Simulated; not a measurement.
# Ge4Hf4, a composed functional: a self-consistent calculation at fixed positions

Program: an electronic-structure code (development build), plane waves with its own PAW datasets. The cell is a known structure type with other elements put in, at an estimated volume. It was generated, and needn't be a real material.

## Input

Lengths are in Å, energies in eV and positions fractional. Keys for the starting density, mixing and convergence are left out.

```yaml
crystal:
  lattice:
    - [5.180308, 0.0, 0.0]
    - [0.0, 5.180308, 0.0]
    - [0.0, 0.0, 5.180308]
  atoms:
    - { symbol: Ge, position: [0.845, 0.845, 0.845] }
    - { symbol: Ge, position: [0.655, 0.155, 0.345] }
    - { symbol: Ge, position: [0.345, 0.655, 0.155] }
    - { symbol: Ge, position: [0.155, 0.345, 0.655] }
    - { symbol: Hf, position: [0.155, 0.155, 0.155] }
    - { symbol: Hf, position: [0.345, 0.845, 0.655] }
    - { symbol: Hf, position: [0.655, 0.345, 0.845] }
    - { symbol: Hf, position: [0.845, 0.655, 0.345] }
kpoints:
  mp_grid: { grid: [2, 2, 2], shift: [0, 0, 0] }
magnetization:
  spin_polarized: false
scf:
  occupations: { method: fermi_dirac }
hamiltonian:
  pseudopotentials: { kind: paw }
  xc: { preset: r2scan0, exx: 0.391 }
basis:
  ecutwfc: 500
```

## Result

The hybrid ran on the mesh above. Its free energy and density were then corrected to a 4×4×4 mesh, by adding the change that an r2SCAN run showed between the two meshes.

- Free energy: -80114.2387 eV per cell, -10014.2798 eV per atom (its zero depends on the PAW datasets)
- Valence electrons: 160
- k-points at the start of the run: 4
- Spin: not polarised

Electrons near each atom are the smooth valence density's integral over a sphere (radii in Å: Ge 1.40, Hf 1.40). The spheres may overlap, only waves up to 11 Å⁻¹ are summed, and the values aren't ionic charges.

| Atom | Electrons |
|---|---|
| Ge 1 | 13.28 |
| Ge 2 | 13.28 |
| Ge 3 | 13.28 |
| Ge 4 | 13.28 |
| Hf 5 | 24.12 |
| Hf 6 | 24.12 |
| Hf 7 | 24.12 |
| Hf 8 | 24.12 |

Long-wave Fourier components of the smooth valence density, as the integral over the cell of the density times exp(-iG·r), in electrons:

| h k l | d, Å | Re | Im |
|---|---|---|---|
| 0 1 1 | 3.663 | 0.00 | -16.4 |
| 0 1 -1 | 3.663 | 0.00 | -16.4 |
| 1 0 1 | 3.663 | 0.00 | -16.4 |
| 1 0 -1 | 3.663 | 0.00 | 16.4 |
| 1 1 0 | 3.663 | 0.00 | -16.4 |
| 1 -1 0 | 3.663 | 0.00 | -16.4 |
| 1 1 1 | 2.991 | 19.1 | 17.2 |
| 1 1 -1 | 2.991 | 19.1 | -17.2 |
| 1 -1 1 | 2.991 | 19.1 | -17.2 |
| 1 -1 -1 | 2.991 | 19.1 | 17.2 |
| 0 0 2 | 2.590 | -35.9 | 0.00 |
| 0 2 0 | 2.590 | -35.9 | 0.00 |
| 2 0 0 | 2.590 | -35.9 | 0.00 |
| 0 1 2 | 2.317 | 0.00 | -12.3 |

This state isn't known to be the ground state.
